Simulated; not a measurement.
# SBeF4, a composed functional: a self-consistent calculation at fixed positions

Program: an electronic-structure code (development build), plane waves with its own PAW datasets. The cell is a known structure type with other elements put in, then strained and with its atoms displaced. It was generated, and needn't be a real material.

## Input

Lengths are in Å, energies in eV and positions fractional. Keys for the starting density, mixing and convergence are left out.

```yaml
crystal:
  lattice:
    - [-0.042268, 4.636359, 0.09579]
    - [5.091403, -0.042268, 0.155134]
    - [2.405366, 2.223443, -3.510492]
  atoms:
    - { symbol: S, position: [0.964419, 0.997064, 0.005088] }
    - { symbol: Be, position: [0.784324, 0.256827, 0.450506] }
    - { symbol: F, position: [0.343922, 0.016764, 0.75538] }
    - { symbol: F, position: [0.013794, 0.130661, 0.245419] }
    - { symbol: F, position: [0.875638, 0.248255, 0.73708] }
    - { symbol: F, position: [0.731442, 0.64711, 0.280957] }
kpoints:
  mp_grid: { grid: [5, 4, 5], shift: [0.0, 0.0, 0.5] }
magnetization:
  spin_polarized: false
scf:
  occupations: { method: fermi_dirac, width: 0.0163 }
  lower_state_search: "off"
hamiltonian:
  pseudopotentials: { kind: paw }
  xc: { exchange: rpbe, correlation: pbe }
basis:
  ecutwfc: 420
```

## Result

- Free energy: -4229.3398 eV per cell, -704.8900 eV per atom (its zero depends on the PAW datasets)
- Energy extrapolated to zero smearing: -4229.3373 eV per cell
- Valence electrons: 36
- k-points at the start of the run: 51
- Spin: not polarised

Electrons near each atom are the smooth valence density's integral over a sphere (radii in Å: S 1.32, Be 1.31, F 0.96). The spheres may overlap, only waves up to 11 Å⁻¹ are summed, and the values aren't ionic charges.

| Atom | Electrons |
|---|---|
| S 1 | 8.46 |
| Be 2 | 4.11 |
| F 3 | 6.87 |
| F 4 | 6.92 |
| F 5 | 6.97 |
| F 6 | 6.88 |

Long-wave Fourier components of the smooth valence density, as its integral over the cell times exp(-iG·r), in electrons:

| h k l | d, Å | Re | Im |
|---|---|---|---|
| 0 1 0 | 4.294 | 10.6 | -7.13 |
| 0 1 1 | 4.044 | 11.2 | 5.68 |
| 1 0 0 | 3.981 | 9.79 | 6.38 |
| 1 0 1 | 3.833 | 9.33 | -6.02 |
| 0 0 1 | 3.628 | 1.25 | -0.27 |
| 1 -1 0 | 3.458 | 4.93 | 0.73 |
| 1 1 1 | 3.391 | 2.64 | 2.50 |
| 1 1 0 | 2.573 | 1.95 | -14.1 |
| 0 2 1 | 2.541 | -5.73 | 2.44 |
| 1 -1 1 | 2.518 | 3.36 | -12.9 |
| 1 -1 -1 | 2.488 | -0.49 | 13.7 |
| 1 1 2 | 2.392 | 2.30 | 11.6 |
| 2 0 1 | 2.316 | -8.28 | -1.19 |
| 0 1 -1 | 2.240 | -2.83 | -4.15 |

This state isn't known to be the ground state.
